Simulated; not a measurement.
# Hf2, a composed functional: a self-consistent calculation at fixed positions

Program: an electronic-structure code (development build), plane waves with its own PAW datasets. The cell matches entry 1539053 of the Crystallography Open Database, at 1.020 times its volume per atom.

## Input

Lengths are in Å, energies in eV and positions fractional. Keys for the starting density, mixing and convergence are left out.

```yaml
crystal:
  lattice:
    - [1.625471, 2.815396, 0.0]
    - [-1.625471, 2.815396, 0.0]
    - [0.0, 0.0, 5.153196]
  atoms:
    - { symbol: Hf, position: [0.3333, 0.3334, 0.25] }
    - { symbol: Hf, position: [0.6666, 0.6667, 0.75] }
kpoints:
  mp_grid: { grid: [4, 4, 2], shift: [0, 0, 0] }
magnetization:
  spin_polarized: false
scf:
  occupations: { method: fermi_dirac }
hamiltonian:
  pseudopotentials: { kind: paw }
  xc:
    exchange: pbe
    correlation: pbe
    exx: { coeff: 0.174, omega: 0.142 }
basis:
  ecutwfc: 420
```

## Result

The hybrid ran on the mesh above. Its free energy and density were then corrected to a 6×6×4 mesh, by adding the change that a PBE run showed between the two meshes.

- Free energy: -31442.9222 eV per cell, -15721.4611 eV per atom (its zero depends on the PAW datasets)
- Valence electrons: 52
- k-points at the start of the run: 14
- Spin: not polarised

Electrons near each atom are the smooth valence density's integral over a sphere (radii in Å: Hf 1.40). The spheres may overlap, only waves up to 11 Å⁻¹ are summed, and the values aren't ionic charges.

| Atom | Electrons |
|---|---|
| Hf 1 | 23.88 |
| Hf 2 | 23.88 |

Long-wave Fourier components of the smooth valence density, as its integral over the cell times exp(-iG·r), in electrons:

| h k l | d, Å | Re | Im |
|---|---|---|---|
| 0 1 0 | 2.815 | -16.6 | 0.01 |
| 1 0 0 | 2.815 | -16.6 | -0.01 |
| 1 1 0 | 2.815 | -16.6 | 0.00 |
| 0 0 2 | 2.577 | -31.0 | 0.00 |
| 0 1 1 | 2.471 | -25.8 | 0.01 |
| 0 1 -1 | 2.471 | 25.8 | -0.01 |
| 1 0 1 | 2.471 | -25.8 | -0.01 |
| 1 0 -1 | 2.471 | 25.8 | 0.01 |
| 1 1 1 | 2.471 | 25.8 | 0.00 |
| 1 1 -1 | 2.471 | -25.8 | 0.00 |
| 0 1 2 | 1.901 | 11.6 | 0.00 |
| 0 1 -2 | 1.901 | 11.6 | 0.00 |
| 1 0 2 | 1.901 | 11.6 | 0.00 |
| 1 0 -2 | 1.901 | 11.6 | 0.00 |

This state isn't known to be the ground state.
